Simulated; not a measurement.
# Ni5Yb, LDA: a self-consistent calculation at fixed positions

Program: an electronic-structure code (development build), plane waves with its own PAW datasets. The cell matches entry 1523790 of the Crystallography Open Database, at 0.982 times its volume per atom.

## Input

Lengths are in Å, energies in eV and positions fractional. Keys for the starting density, mixing and convergence are left out.

```yaml
crystal:
  lattice:
    - [4.81246566, 0.0, 0.0]
    - [-2.40623283, 4.16771853, 0.0]
    - [0.0, 0.0, 3.94162907]
  atoms:
    - { symbol: Ni, position: [0.5, 0.0, 0.5], spin: 2, spin_axis: [0.44721, 0.0, 0.89443] }
    - { symbol: Ni, position: [0.5, 0.5, 0.5], spin: 2, spin_axis: [0.44721, 0.0, -0.89443] }
    - { symbol: Ni, position: [0.0, 0.5, 0.5], spin: 2, spin_axis: [0.44721, 0.0, 0.89443] }
    - { symbol: Yb, position: [0.0, 0.0, 0.0], spin: 1, spin_axis: [0.44721, 0.0, -0.89443] }
    - { symbol: Ni, position: [0.3333, 0.6667, 0.0], spin: 2, spin_axis: [0.44721, 0.0, 0.89443] }
    - { symbol: Ni, position: [0.6666, 0.3333, 0.0], spin: 2, spin_axis: [0.44721, 0.0, -0.89443] }
kpoints:
  mp_grid: { grid: [4, 4, 5], shift: [0.0, 0.0, 0.5] }
magnetization:
  noncollinear: true
  spin_orbit: false
scf:
  occupations: { method: fermi_dirac }
hamiltonian:
  pseudopotentials: { kind: paw }
  xc: lda
basis:
  ecutwfc: 420
```

## Result

- Free energy: -42428.9538 eV per cell, -7071.4923 eV per atom (its zero depends on the PAW datasets)
- Energy extrapolated to zero smearing: -42428.7398 eV per cell
- Valence electrons: 114
- k-points at the start of the run: 30
- Spin: spinor wavefunctions
- Total spin moment of the cell: about (1.0, 0.0, 0.3) μB

Electrons near each atom are the smooth valence density's integral over a sphere (radii in Å: Ni 1.38, Yb 1.40). The spheres may overlap, only waves up to 11 Å⁻¹ are summed, and the values aren't ionic charges. The spin moments are the program's own, under a smooth weight round each atom that overlaps its neighbours', so an atom can show some of a neighbour's spin and they needn't add up to the total.

| Atom | Electrons | Spin moment (x, y, z), μB |
|---|---|---|
| Ni 1 | 17.98 | 0.14, 0.00, 0.05 |
| Ni 2 | 17.98 | 0.14, 0.00, 0.05 |
| Ni 3 | 17.98 | 0.14, 0.00, 0.05 |
| Yb 4 | 22.21 | 0.29, 0.00, 0.10 |
| Ni 5 | 17.94 | 0.15, 0.00, 0.05 |
| Ni 6 | 17.94 | 0.15, 0.00, 0.05 |

Long-wave Fourier components of the smooth valence density, as its integral over the cell times exp(-iG·r), in electrons:

| h k l | d, Å | Re | Im |
|---|---|---|---|
| 0 1 0 | 4.168 | -11.6 | 0.00 |
| 1 0 0 | 4.168 | -11.6 | 0.00 |
| 1 -1 0 | 4.168 | -11.6 | 0.00 |
| 0 0 1 | 3.942 | 3.72 | 0.00 |
| 0 1 1 | 2.864 | 15.9 | 0.00 |
| 0 1 -1 | 2.864 | 15.9 | 0.00 |
| 1 0 1 | 2.864 | 15.9 | 0.00 |
| 1 0 -1 | 2.864 | 15.9 | 0.00 |
| 1 -1 1 | 2.864 | 15.9 | 0.00 |
| 1 -1 -1 | 2.864 | 15.9 | 0.00 |
| 1 1 0 | 2.406 | 26.0 | 0.01 |
| 1 -2 0 | 2.406 | 26.0 | 0.01 |
| 2 -1 0 | 2.406 | 26.0 | 0.02 |
| 0 2 0 | 2.084 | 33.9 | 0.00 |

This state isn't known to be the ground state.
